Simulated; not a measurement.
# Th2Ag4, PBE with spin-orbit coupling: a self-consistent calculation at fixed positions

Program: an electronic-structure code (development build), plane waves with its own PAW datasets. The cell is strained, with displaced atoms. It was generated, and needn't be a real material.

## Input

Lengths are in Å, energies in eV and positions fractional. Keys for the starting density, mixing and convergence are left out.

```yaml
crystal:
  lattice:
    - [2.533758, 4.285296, 0.15317]
    - [-2.534881, 4.285945, 0.156743]
    - [-0.004956, 0.24814, 6.79488]
  atoms:
    - { symbol: Th, position: [0.999365, 0.979938, 0.98051] }
    - { symbol: Th, position: [0.030349, 0.991638, 0.496119] }
    - { symbol: Ag, position: [0.331496, 0.330111, 0.245991] }
    - { symbol: Ag, position: [0.341055, 0.322468, 0.759909] }
    - { symbol: Ag, position: [0.661606, 0.636319, 0.245614] }
    - { symbol: Ag, position: [0.651175, 0.694207, 0.751323] }
kpoints:
  mp_grid: { grid: [4, 4, 3], shift: [0.0, 0.5, 0.5] }
magnetization:
  noncollinear: true
  spin_orbit: true
scf:
  occupations: { method: gaussian, width: 0.2854 }
hamiltonian:
  pseudopotentials: { kind: paw_fr }
  xc: pbe
basis:
  ecutwfc: 420
```

## Result

- Free energy: -56986.3543 eV per cell, -9497.7257 eV per atom (its zero depends on the PAW datasets)
- Energy extrapolated to zero smearing: -56986.2863 eV per cell
- Valence electrons: 100
- k-points at the start of the run: 24
- Spin: spinor wavefunctions, with every site's spin moment under 0.01 μB

Electrons near each atom are the smooth valence density's integral over a sphere (radii in Å: Th 1.40, Ag 1.40). The spheres may overlap, only waves up to 11 Å⁻¹ are summed, and the values aren't ionic charges.

| Atom | Electrons |
|---|---|
| Th 1 | 8.47 |
| Th 2 | 8.46 |
| Ag 3 | 18.08 |
| Ag 4 | 18.09 |
| Ag 5 | 18.07 |
| Ag 6 | 18.10 |

Long-wave Fourier components of the smooth valence density, as the integral over the cell of the density times exp(-iG·r), in electrons:

| h k l | d, Å | Re | Im |
|---|---|---|---|
| 0 0 1 | 6.782 | 2.08 | 0.91 |
| 0 1 0 | 4.361 | -16.4 | -0.03 |
| 1 0 0 | 4.360 | -19.9 | -2.03 |
| 1 1 0 | 4.277 | -16.3 | -1.21 |
| 1 1 1 | 3.742 | -2.93 | -1.09 |
| 0 1 1 | 3.733 | -3.38 | 5.37 |
| 1 0 1 | 3.729 | -0.85 | -0.54 |
| 1 0 -1 | 3.609 | -0.89 | 1.33 |
| 0 1 -1 | 3.606 | 1.48 | -5.89 |
| 1 1 -1 | 3.505 | 1.14 | 4.97 |
| 0 0 2 | 3.391 | -45.6 | 1.86 |
| 1 1 2 | 2.756 | 27.0 | 1.44 |
| 0 1 2 | 2.728 | 29.2 | 2.22 |
| 1 0 2 | 2.724 | 31.8 | 0.56 |

This state isn't known to be the ground state.
